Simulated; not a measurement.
# Au3Se3Pt3, r2SCAN: a self-consistent calculation at fixed positions

Program: an electronic-structure code (development build), plane waves with its own PAW datasets. The cell is a known structure type with other elements put in, then strained and with its atoms displaced. It was generated, and needn't be a real material.

## Input

Lengths are in Å, energies in eV and positions fractional. Keys for the starting density, mixing and convergence are left out.

```yaml
crystal:
  lattice:
    - [7.475837, 0.001246, -0.001908]
    - [-3.73684, 6.483273, 0.007125]
    - [-0.001047, 0.003909, 4.107511]
  atoms:
    - { symbol: Au, position: [0.575056, 0.990587, 0.987088] }
    - { symbol: Au, position: [0.389589, 0.395557, 0.998415] }
    - { symbol: Au, position: [0.001491, 0.557696, 0.981113] }
    - { symbol: Se, position: [0.213822, 0.973219, 0.535336] }
    - { symbol: Se, position: [0.757115, 0.743013, 0.515658] }
    - { symbol: Se, position: [0.984865, 0.206324, 0.522845] }
    - { symbol: Pt, position: [0.016153, 0.011417, 0.000552] }
    - { symbol: Pt, position: [0.685184, 0.359261, 0.477705] }
    - { symbol: Pt, position: [0.342613, 0.641889, 0.512794] }
kpoints:
  mp_grid: { grid: [3, 3, 5], shift: [0.0, 0.5, 0.0] }
magnetization:
  spin_polarized: false
scf:
  occupations: { method: methfessel_paxton, width: 0.1494 }
  lower_state_search: "off"
hamiltonian:
  pseudopotentials: { kind: paw }
  xc: r2scan
basis:
  ecutwfc: 500
```

## Result

- Free energy: -93530.6693 eV per cell, -10392.2966 eV per atom (its zero depends on the PAW datasets)
- Energy extrapolated to zero smearing: -93530.6689 eV per cell
- Valence electrons: 159
- k-points at the start of the run: 23
- Spin: not polarised

Electrons near each atom are the smooth valence density's integral over a sphere (radii in Å: Au 1.40, Se 1.40, Pt 1.40). The spheres may overlap, only waves up to 11 Å⁻¹ are summed, and the values aren't ionic charges.

| Atom | Electrons |
|---|---|
| Au 1 | 17.58 |
| Au 2 | 17.64 |
| Au 3 | 17.62 |
| Se 4 | 14.80 |
| Se 5 | 14.74 |
| Se 6 | 14.82 |
| Pt 7 | 16.91 |
| Pt 8 | 16.66 |
| Pt 9 | 16.64 |

Long-wave Fourier components of the smooth valence density, as its integral over the cell times exp(-iG·r), in electrons:

| h k l | d, Å | Re | Im |
|---|---|---|---|
| 0 1 0 | 6.484 | 0.85 | -1.46 |
| 1 0 0 | 6.478 | 7.80 | -1.88 |
| 1 -1 0 | 6.476 | 7.93 | 2.42 |
| 0 0 1 | 4.107 | -7.56 | 8.04 |
| 1 1 0 | 3.743 | 12.2 | -3.18 |
| 1 -2 0 | 3.741 | 11.2 | 4.47 |
| 2 -1 0 | 3.738 | 13.1 | -10.8 |
| 0 1 1 | 3.473 | 1.43 | -3.12 |
| 1 -1 -1 | 3.471 | -1.89 | 2.66 |
| 1 0 1 | 3.470 | 3.44 | -3.42 |
| 1 0 -1 | 3.468 | -2.99 | -9.23 |
| 0 1 -1 | 3.467 | 6.62 | -8.91 |
| 1 -1 1 | 3.466 | -4.77 | 2.24 |
| 0 2 0 | 3.242 | 21.5 | 0.53 |

This state isn't known to be the ground state.
